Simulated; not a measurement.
# Ni4Lu10, r2SCAN +U: a self-consistent calculation at fixed positions

Program: an electronic-structure code (development build), plane waves with its own PAW datasets. The cell is a known structure type with other elements put in, then strained and with its atoms displaced. It was generated, and needn't be a real material.

## Input

Lengths are in Å, energies in eV and positions fractional. Keys for the starting density, mixing and convergence are left out.

```yaml
crystal:
  lattice:
    - [0.024237, 6.309035, -0.011075]
    - [7.57632, -3.125448, -0.000407]
    - [0.86669, 0.015683, -7.090514]
  atoms:
    - { symbol: Ni, position: [0.369207, 0.209364, 0.917954] }
    - { symbol: Ni, position: [0.178187, 0.774653, 0.572847] }
    - { symbol: Ni, position: [0.614073, 0.789169, 0.068252] }
    - { symbol: Ni, position: [0.824232, 0.223965, 0.41684] }
    - { symbol: Lu, position: [0.78069, 0.448189, 0.668188] }
    - { symbol: Lu, position: [0.343998, 0.552684, 0.809927] }
    - { symbol: Lu, position: [0.216253, 0.555771, 0.330692] }
    - { symbol: Lu, position: [0.657513, 0.444225, 0.182545] }
    - { symbol: Lu, position: [0.575206, 0.996746, 0.749714] }
    - { symbol: Lu, position: [0.421932, 0.004248, 0.235071] }
    - { symbol: Lu, position: [0.217514, 0.200957, 0.585587] }
    - { symbol: Lu, position: [0.030026, 0.829968, 0.92308] }
    - { symbol: Lu, position: [0.802051, 0.825195, 0.420193] }
    - { symbol: Lu, position: [0.972343, 0.186972, 0.074933] }
kpoints:
  mp_grid: { grid: [3, 3, 3], shift: [0.0, 0.0, 0.5] }
magnetization:
  spin_polarized: false
scf:
  occupations: { method: gaussian, width: 0.1423 }
  lower_state_search: "off"
hamiltonian:
  pseudopotentials: { kind: paw }
  xc: r2scan
  hubbard:
    projectors: all-electron-ortho-atomic
    sites: [{ species: Ni, l: d, u_eff: 6.06 }]
basis:
  ecutwfc: 500
```

## Result

- Free energy: -170810.3305 eV per cell, -12200.7379 eV per atom (its zero depends on the PAW datasets)
- Energy extrapolated to zero smearing: -170810.2464 eV per cell
- Valence electrons: 322
- k-points at the start of the run: 14
- Spin: not polarised

Electrons near each atom are the smooth valence density's integral over a sphere (radii in Å: Ni 1.38, Lu 1.40). The spheres may overlap, only waves up to 11 Å⁻¹ are summed, and the values aren't ionic charges.

| Atom | Electrons |
|---|---|
| Ni 1 | 17.86 |
| Ni 2 | 17.77 |
| Ni 3 | 17.77 |
| Ni 4 | 17.78 |
| Lu 5 | 22.79 |
| Lu 6 | 22.80 |
| Lu 7 | 22.81 |
| Lu 8 | 22.77 |
| Lu 9 | 22.82 |
| Lu 10 | 22.83 |
| Lu 11 | 22.84 |
| Lu 12 | 22.79 |
| Lu 13 | 22.78 |
| Lu 14 | 22.82 |

Eigenvalues of the Hubbard occupation matrices (for one spin):

- Ni 1 3d: 0.87 0.90 0.91 0.92 0.94
- Ni 2 3d: 0.88 0.88 0.91 0.93 0.93
- Ni 3 3d: 0.88 0.90 0.91 0.92 0.93
- Ni 4 3d: 0.88 0.89 0.91 0.93 0.93

Long-wave Fourier components of the smooth valence density, as its integral over the cell times exp(-iG·r), in electrons:

| h k l | d, Å | Re | Im |
|---|---|---|---|
| 0 1 0 | 7.532 | 10.6 | -2.48 |
| 0 0 1 | 7.090 | -1.24 | 1.78 |
| 1 0 0 | 5.834 | -8.86 | -2.59 |
| 1 -1 0 | 5.804 | -5.83 | 1.45 |
| 0 1 1 | 5.509 | 10.6 | -1.43 |
| 0 1 -1 | 4.874 | 11.6 | -0.10 |
| 1 0 1 | 4.621 | 3.39 | -3.12 |
| 1 -1 -1 | 4.591 | 7.56 | -5.07 |
| 1 -1 1 | 4.398 | 39.6 | 3.91 |
| 1 0 -1 | 4.397 | -44.5 | 2.24 |
| 1 1 0 | 3.942 | -3.03 | 1.38 |
| 1 -2 0 | 3.915 | -2.09 | 1.14 |
| 0 2 0 | 3.766 | -7.68 | 6.09 |
| 1 1 1 | 3.599 | -13.4 | -11.4 |

This state isn't known to be the ground state.
